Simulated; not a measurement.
# YRu2Si2, PBE with spin-orbit coupling: a self-consistent calculation at fixed positions

Program: an electronic-structure code (development build), plane waves with its own PAW datasets. The cell matches entry 1538179 of the Crystallography Open Database, at 1.018 times its volume per atom.

## Input

Lengths are in Å, energies in eV and positions fractional. Keys for the starting density, mixing and convergence are left out.

```yaml
crystal:
  lattice:
    - [0.0, 4.180977, 0.0]
    - [4.180977, 0.0, 0.0]
    - [2.090489, 2.090489, -4.797555]
  atoms:
    - { symbol: "Y", position: [0.0, 0.0, 0.0] }
    - { symbol: Ru, position: [0.75, 0.25, 0.5], spin: 2, spin_axis: [0.37096, 0.37096, -0.85134] }
    - { symbol: Ru, position: [0.25, 0.75, 0.5], spin: 2, spin_axis: [0.37096, 0.37096, -0.85134] }
    - { symbol: Si, position: [0.375, 0.375, 0.25] }
    - { symbol: Si, position: [0.625, 0.625, 0.75] }
kpoints:
  mp_grid: { grid: [5, 5, 4], shift: [0.0, 0.0, 0.5] }
magnetization:
  noncollinear: true
  spin_orbit: true
scf:
  occupations: { method: fermi_dirac }
hamiltonian:
  pseudopotentials: { kind: paw_fr }
  xc: pbe
basis:
  ecutwfc: 420
```

## Result

- Free energy: -16886.0157 eV per cell, -3377.2031 eV per atom (its zero depends on the PAW datasets)
- Energy extrapolated to zero smearing: -16885.9731 eV per cell
- Valence electrons: 51
- k-points at the start of the run: 30
- Spin: spinor wavefunctions, with every site's spin moment under 0.01 μB

Electrons near each atom are the smooth valence density's integral over a sphere (radii in Å: Y 1.40, Ru 1.40, Si 1.40). The spheres may overlap, only waves up to 11 Å⁻¹ are summed, and the values aren't ionic charges.

| Atom | Electrons |
|---|---|
| Y 1 | 8.84 |
| Ru 2 | 15.40 |
| Ru 3 | 15.40 |
| Si 4 | 3.93 |
| Si 5 | 3.93 |

Long-wave Fourier components of the smooth valence density, as its integral over the cell times exp(-iG·r), in electrons:

| h k l | d, Å | Re | Im |
|---|---|---|---|
| 0 0 1 | 4.798 | -18.2 | 0.00 |
| 0 1 1 | 3.833 | 4.06 | 0.00 |
| 1 0 1 | 3.833 | 4.06 | 0.00 |
| 0 1 0 | 3.833 | 4.06 | 0.00 |
| 1 0 0 | 3.833 | 4.06 | 0.00 |
| 1 -1 0 | 2.956 | -11.9 | 0.00 |
| 1 1 1 | 2.956 | -11.9 | 0.00 |
| 0 1 2 | 2.540 | 5.06 | 0.00 |
| 1 0 2 | 2.540 | 5.06 | 0.00 |
| 0 1 -1 | 2.540 | 5.06 | 0.00 |
| 1 0 -1 | 2.540 | 5.06 | 0.00 |
| 1 1 2 | 2.517 | 20.2 | 0.00 |
| 1 -1 1 | 2.517 | 20.2 | 0.00 |
| 1 -1 -1 | 2.517 | 20.2 | 0.00 |

This state isn't known to be the ground state.
